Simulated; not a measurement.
# Ba3In2ClO5, r2SCAN: a self-consistent calculation at fixed positions

Program: an electronic-structure code (development build), plane waves with its own PAW datasets. The cell is a crystal's, with a point defect. It was generated, and needn't be a real material.

## Input

Lengths are in Å, energies in eV and positions fractional. Keys for the starting density, mixing and convergence are left out.

```yaml
crystal:
  lattice:
    - [-0.004731, 4.313327, -0.011743]
    - [4.251733, -0.004731, 0.012494]
    - [2.086737, 2.188852, -12.702588]
  atoms:
    - { symbol: Ba, position: [0.512273, 0.487445, 0.998623] }
    - { symbol: Ba, position: [0.319015, 0.370284, 0.319529] }
    - { symbol: Ba, position: [0.643133, 0.660175, 0.677167] }
    - { symbol: In, position: [0.085974, 0.099753, 0.832923] }
    - { symbol: In, position: [0.932353, 0.909065, 0.168109] }
    - { symbol: Cl, position: [0.814103, 0.777548, 0.415141] }
    - { symbol: O, position: [0.599402, 0.096095, 0.818047] }
    - { symbol: O, position: [0.070287, 0.605863, 0.809255] }
    - { symbol: O, position: [0.400527, 0.889133, 0.197346] }
    - { symbol: O, position: [0.912917, 0.392025, 0.182111] }
    - { symbol: O, position: [0.001354, 0.001157, 0.008711] }
kpoints:
  mp_grid: { grid: [4, 4, 2], shift: [0.5, 0.0, 0.5] }
magnetization:
  spin_polarized: false
scf:
  occupations: { method: fermi_dirac }
  lower_state_search: "off"
hamiltonian:
  pseudopotentials: { kind: paw }
  xc: r2scan
basis:
  ecutwfc: 500
```

## Result

- Free energy: -33055.7108 eV per cell, -3005.0646 eV per atom (its zero depends on the PAW datasets)
- Energy extrapolated to zero smearing: -33055.6738 eV per cell
- Valence electrons: 93
- k-points at the start of the run: 16
- Spin: not polarised

Electrons near each atom are the smooth valence density's integral over a sphere (radii in Å: Ba 1.40, In 1.40, Cl 1.28, O 0.95). The spheres may overlap, only waves up to 11 Å⁻¹ are summed, and the values aren't ionic charges.

| Atom | Electrons |
|---|---|
| Ba 1 | 7.30 |
| Ba 2 | 7.41 |
| Ba 3 | 7.36 |
| In 4 | 11.58 |
| In 5 | 11.69 |
| Cl 6 | 6.25 |
| O 7 | 5.66 |
| O 8 | 5.67 |
| O 9 | 5.68 |
| O 10 | 5.68 |
| O 11 | 5.68 |

Long-wave Fourier components of the smooth valence density, as its integral over the cell times exp(-iG·r), in electrons:

| h k l | d, Å | Re | Im |
|---|---|---|---|
| 0 0 1 | 12.703 | 22.8 | -3.88 |
| 0 0 2 | 6.351 | -21.1 | 5.08 |
| 1 0 1 | 4.256 | 9.76 | -5.53 |
| 1 0 0 | 4.249 | 13.6 | 3.77 |
| 0 0 3 | 4.234 | -16.8 | -4.72 |
| 0 1 0 | 4.197 | 9.76 | 4.94 |
| 0 1 1 | 4.189 | 13.5 | -5.86 |
| 1 0 2 | 3.852 | 5.30 | 4.36 |
| 1 0 -1 | 3.835 | 8.47 | -0.99 |
| 0 1 -1 | 3.809 | 5.41 | -4.97 |
| 0 1 2 | 3.791 | 6.91 | 1.24 |
| 1 0 3 | 3.297 | -12.5 | -4.29 |
| 1 0 -2 | 3.280 | -11.2 | 2.75 |
| 0 1 -2 | 3.270 | -11.7 | 0.32 |

This state isn't known to be the ground state.
